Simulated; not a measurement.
# ErZn2, a composed functional +U: a self-consistent calculation at fixed positions

Program: an electronic-structure code (development build), plane waves with its own PAW datasets. The cell is a known structure type with other elements put in, at an estimated volume. It was generated, and needn't be a real material.

## Input

Lengths are in Å, energies in eV and positions fractional. Keys for the starting density, mixing and convergence are left out.

```yaml
crystal:
  lattice:
    - [1.946896, 3.372123, 0.0]
    - [-1.946896, 3.372123, 0.0]
    - [0.0, 0.0, 4.339675]
  symmetry: { detect: false, time_reversal: true }
  atoms:
    - { symbol: Er, position: [0.0, 0.0, 0.0] }
    - { symbol: Zn, position: [0.3333, 0.3334, 0.5] }
    - { symbol: Zn, position: [0.6666, 0.6667, 0.5] }
kpoints:
  mp_grid: { grid: [5, 5, 4], shift: [0.0, 0.0, 0.0] }
magnetization:
  spin_polarized: false
scf:
  occupations: { method: fermi_dirac, width: 0.011 }
hamiltonian:
  pseudopotentials: { kind: paw }
  xc:
    exchange: { pbe: { weight: 1.0, kappa: 1.091, mu: 0.2765 } }
    correlation: lda
  hubbard:
    projectors: all-electron-ortho-atomic
    sites: [{ species: Er, l: f, u_eff: 6.9 }]
basis:
  ecutwfc: 420
```

## Result

- Free energy: -19006.0329 eV per cell, -6335.3443 eV per atom (its zero depends on the PAW datasets)
- Energy extrapolated to zero smearing: -19006.0318 eV per cell
- Valence electrons: 46
- k-points at the start of the run: 51
- Spin: not polarised

Electrons near each atom are the smooth valence density's integral over a sphere (radii in Å: Er 1.40, Zn 1.40). The spheres may overlap, only waves up to 11 Å⁻¹ are summed, and the values aren't ionic charges.

| Atom | Electrons |
|---|---|
| Er 1 | 20.15 |
| Zn 2 | 11.77 |
| Zn 3 | 11.77 |

Eigenvalues of the Hubbard occupation matrices (for one spin):

- Er 1 4f: 0.00 0.99 0.99 1.00 1.00 1.00 1.00

Long-wave Fourier components of the smooth valence density, as the integral over the cell of the density times exp(-iG·r), in electrons:

| h k l | d, Å | Re | Im |
|---|---|---|---|
| 0 0 1 | 4.340 | -2.38 | 0.00 |
| 1 1 0 | 3.372 | 6.72 | 0.00 |
| 1 0 0 | 3.372 | 6.72 | 0.00 |
| 0 1 0 | 3.372 | 6.72 | 0.00 |
| 1 1 1 | 2.663 | 21.4 | 0.00 |
| 1 1 -1 | 2.663 | 21.4 | 0.00 |
| 0 1 1 | 2.663 | 21.4 | 0.00 |
| 0 1 -1 | 2.663 | 21.4 | 0.00 |
| 1 0 1 | 2.663 | 21.4 | 0.00 |
| 1 0 -1 | 2.663 | 21.4 | 0.00 |
| 0 0 2 | 2.170 | 24.9 | 0.00 |
| 1 2 0 | 1.947 | 22.4 | 0.00 |
| 2 1 0 | 1.947 | 22.4 | 0.00 |
| 1 -1 0 | 1.947 | 22.4 | 0.01 |

This state isn't known to be the ground state. Spin polarisation was switched off, and a magnetic state may lie much lower.
